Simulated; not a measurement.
# V4Zr2, a composed functional: a self-consistent calculation at fixed positions

Program: an electronic-structure code (development build), plane waves with its own PAW datasets. The cell is strained, with displaced atoms. It was generated, and needn't be a real material.

## Input

Lengths are in Å, energies in eV and positions fractional. Keys for the starting density, mixing and convergence are left out.

```yaml
crystal:
  lattice:
    - [0.003148, 3.691042, 3.762988]
    - [3.698543, 0.01443, 3.751706]
    - [3.730762, 3.711979, -0.017789]
  atoms:
    - { symbol: V, position: [0.662297, 0.584566, 0.639991] }
    - { symbol: V, position: [0.129357, 0.623423, 0.610559] }
    - { symbol: V, position: [0.647804, 0.608535, 0.153964] }
    - { symbol: V, position: [0.675812, 0.072677, 0.613705] }
    - { symbol: Zr, position: [0.051958, 0.00863, 0.997993] }
    - { symbol: Zr, position: [0.218225, 0.255148, 0.253667] }
kpoints:
  mp_grid: { grid: [4, 4, 4], shift: [0.0, 0.0, 0.5] }
magnetization:
  spin_polarized: false
scf:
  occupations: { method: fermi_dirac }
  lower_state_search: "off"
hamiltonian:
  pseudopotentials: { kind: paw }
  xc:
    exchange: { pbe: { weight: 1.0, kappa: 0.875, mu: 0.1562 } }
    correlation: pbesol
basis:
  ecutwfc: 420
```

## Result

- Free energy: -19887.6741 eV per cell, -3314.6123 eV per atom (its zero depends on the PAW datasets)
- Energy extrapolated to zero smearing: -19887.4856 eV per cell
- Valence electrons: 76
- k-points at the start of the run: 32
- Spin: not polarised

Electrons near each atom are the smooth valence density's integral over a sphere (radii in Å: V 1.40, Zr 1.40). The spheres may overlap, only waves up to 11 Å⁻¹ are summed, and the values aren't ionic charges.

| Atom | Electrons |
|---|---|
| V 1 | 12.36 |
| V 2 | 12.44 |
| V 3 | 12.35 |
| V 4 | 12.42 |
| Zr 5 | 10.11 |
| Zr 6 | 10.12 |

Long-wave Fourier components of the smooth valence density, as its integral over the cell times exp(-iG·r), in electrons:

| h k l | d, Å | Re | Im |
|---|---|---|---|
| 0 0 1 | 4.328 | -8.39 | 4.59 |
| 1 1 1 | 4.301 | -7.78 | -9.25 |
| 1 0 0 | 4.295 | 0.45 | 8.00 |
| 0 1 0 | 4.278 | -6.98 | 5.66 |
| 1 1 0 | 3.766 | -0.56 | -4.04 |
| 0 1 1 | 3.713 | -0.50 | -0.52 |
| 1 0 1 | 3.694 | -3.27 | -3.29 |
| 1 0 -1 | 2.654 | 9.11 | -3.95 |
| 0 1 -1 | 2.639 | 10.1 | -2.49 |
| 2 1 1 | 2.635 | 8.20 | -4.06 |
| 1 2 1 | 2.634 | 10.2 | -6.05 |
| 1 1 2 | 2.631 | 10.2 | 5.42 |
| 1 -1 0 | 2.606 | 9.96 | -0.75 |
| 1 1 -1 | 2.272 | 12.9 | -15.2 |

This state isn't known to be the ground state.
